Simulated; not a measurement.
# FeO, PBE +U: a self-consistent calculation at fixed positions

Program: an electronic-structure code (development build), plane waves with its own PAW datasets. The cell is a known structure type with other elements put in, at an estimated volume. It was generated, and needn't be a real material.

## Input

Lengths are in Å, energies in eV and positions fractional. Keys for the starting density, mixing and convergence are left out.

```yaml
crystal:
  lattice:
    - [0.0, 2.23877941, 2.23877941]
    - [2.23877941, 0.0, 2.23877941]
    - [2.23877941, 2.23877941, 0.0]
  atoms:
    - { symbol: Fe, position: [0.0, 0.0, 0.0], spin: 4.0 }
    - { symbol: O, position: [0.5, 0.5, 0.5] }
kpoints:
  mp_grid: { grid: [7, 7, 7], shift: [0.0, 0.0, 0.0] }
magnetization:
  spin_polarized: true
scf:
  occupations: { method: fermi_dirac, width: 0.0864 }
hamiltonian:
  pseudopotentials: { kind: paw }
  xc: pbe
  hubbard:
    sites: [{ species: Fe, l: d, u_eff: 2.92 }]
    projectors: all-electron-ortho-atomic
basis:
  ecutwfc: 420
```

## Result

- Free energy: -5046.1427 eV per cell, -2523.0713 eV per atom (its zero depends on the PAW datasets)
- Energy extrapolated to zero smearing: -5046.1422 eV per cell
- Valence electrons: 22
- k-points at the start of the run: 172 (the crystal's symmetry wasn't imposed)
- Spin: collinear
- Total spin moment of the cell: about 4.0 μB

Electrons near each atom are the smooth valence density's integral over a sphere (radii in Å: Fe 1.40, O 0.95). The spheres may overlap, only waves up to 11 Å⁻¹ are summed, and the values aren't ionic charges. The spin moments are the program's own, from other spheres that don't overlap.

| Atom | Electrons | Spin moment, μB |
|---|---|---|
| Fe 1 | 15.16 | 3.53 |
| O 2 | 5.64 | 0.20 |

Eigenvalues of the Hubbard occupation matrices (spin up; spin down):

- Fe 1 3d: 1.00 1.00 1.00 1.00 1.00; 0.05 0.05 0.11 0.11 0.96

Long-wave Fourier components of the smooth valence density, as its integral over the cell times exp(-iG·r), in electrons:

| h k l | d, Å | Re | Im |
|---|---|---|---|
| 0 0 1 | 2.585 | 6.22 | 0.00 |
| 0 1 0 | 2.585 | 6.36 | 0.00 |
| 1 0 0 | 2.585 | 6.36 | 0.00 |
| 1 1 1 | 2.585 | 6.36 | 0.00 |
| 0 1 1 | 2.239 | 12.8 | 0.00 |
| 1 0 1 | 2.239 | 12.8 | 0.00 |
| 1 1 0 | 2.239 | 12.8 | 0.00 |
| 1 2 1 | 1.583 | 8.63 | 0.00 |
| 2 1 1 | 1.583 | 8.63 | 0.00 |
| 0 1 -1 | 1.583 | 8.36 | 0.00 |
| 1 0 -1 | 1.583 | 8.36 | 0.00 |
| 1 1 2 | 1.583 | 8.36 | 0.00 |
| 1 -1 0 | 1.583 | 8.63 | 0.00 |
| 0 1 2 | 1.350 | 3.62 | 0.00 |

This state isn't known to be the ground state.
